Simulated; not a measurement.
# Nd6P8, r2SCAN: a self-consistent calculation at fixed positions

Program: an electronic-structure code (development build), plane waves with its own PAW datasets. The cell is a known structure type with other elements put in, at an estimated volume. It was generated, and needn't be a real material.

## Input

Lengths are in Å, energies in eV and positions fractional. Keys for the starting density, mixing and convergence are left out.

```yaml
crystal:
  lattice:
    - [-4.23129, 4.23129, 4.23129]
    - [4.23129, -4.23129, 4.23129]
    - [4.23129, 4.23129, -4.23129]
  atoms:
    - { symbol: Nd, position: [0.25, 0.625, 0.375] }
    - { symbol: Nd, position: [0.375, 0.25, 0.625] }
    - { symbol: Nd, position: [0.75, 0.875, 0.125] }
    - { symbol: Nd, position: [0.125, 0.75, 0.875] }
    - { symbol: Nd, position: [0.625, 0.375, 0.25] }
    - { symbol: Nd, position: [0.875, 0.125, 0.75] }
    - { symbol: P, position: [0.166, 0.166, 0.166] }
    - { symbol: P, position: [0.834, 0.5, 0.0] }
    - { symbol: P, position: [0.5, 0.0, 0.334] }
    - { symbol: P, position: [0.0, 0.834, 0.5] }
    - { symbol: P, position: [0.334, 0.5, 0.0] }
    - { symbol: P, position: [0.666, 0.666, 0.666] }
    - { symbol: P, position: [0.0, 0.334, 0.5] }
    - { symbol: P, position: [0.5, 0.0, 0.834] }
kpoints:
  mp_grid: { grid: [3, 3, 3], shift: [0.0, 0.0, 0.0] }
magnetization:
  spin_polarized: false
scf:
  occupations: { method: gaussian, width: 0.1644 }
  lower_state_search: standard
hamiltonian:
  pseudopotentials: { kind: paw }
  xc: r2scan
basis:
  ecutwfc: 500
```

## Result

- Free energy: -50147.0389 eV per cell, -3581.9313 eV per atom (its zero depends on the PAW datasets)
- Energy extrapolated to zero smearing: -50146.5855 eV per cell
- Valence electrons: 124
- k-points at the start of the run: 14 (the crystal's symmetry wasn't imposed)
- Spin: not polarised

Electrons near each atom are the smooth valence density's integral over a sphere (radii in Å: Nd 1.40, P 1.39). The spheres may overlap, only waves up to 11 Å⁻¹ are summed, and the values aren't ionic charges.

| Atom | Electrons |
|---|---|
| Nd 1 | 11.54 |
| Nd 2 | 11.54 |
| Nd 3 | 11.54 |
| Nd 4 | 11.54 |
| Nd 5 | 11.54 |
| Nd 6 | 11.54 |
| P 7 | 4.51 |
| P 8 | 4.51 |
| P 9 | 4.51 |
| P 10 | 4.50 |
| P 11 | 4.51 |
| P 12 | 4.51 |
| P 13 | 4.50 |
| P 14 | 4.51 |

Long-wave Fourier components of the smooth valence density, as its integral over the cell times exp(-iG·r), in electrons:

| h k l | d, Å | Re | Im |
|---|---|---|---|
| 0 1 1 | 3.455 | 8.21 | 17.5 |
| 0 1 -2 | 3.455 | 8.21 | 17.5 |
| 1 0 1 | 3.455 | 8.22 | 17.5 |
| 1 0 -2 | 3.455 | -8.22 | -17.5 |
| 1 -2 0 | 3.455 | 8.23 | 17.5 |
| 1 -2 1 | 3.455 | -8.23 | -17.5 |
| 2 -1 0 | 3.455 | -8.21 | 17.5 |
| 2 -1 -1 | 3.455 | -8.21 | 17.5 |
| 0 2 -1 | 3.455 | -8.23 | 17.5 |
| 1 1 0 | 3.455 | 8.21 | 17.5 |
| 1 1 -2 | 3.455 | -8.21 | -17.5 |
| 2 0 -1 | 3.455 | 8.22 | -17.5 |
| 0 0 2 | 2.992 | -9.22 | 0.00 |
| 0 2 0 | 2.992 | -9.23 | 0.00 |

This state isn't known to be the ground state.
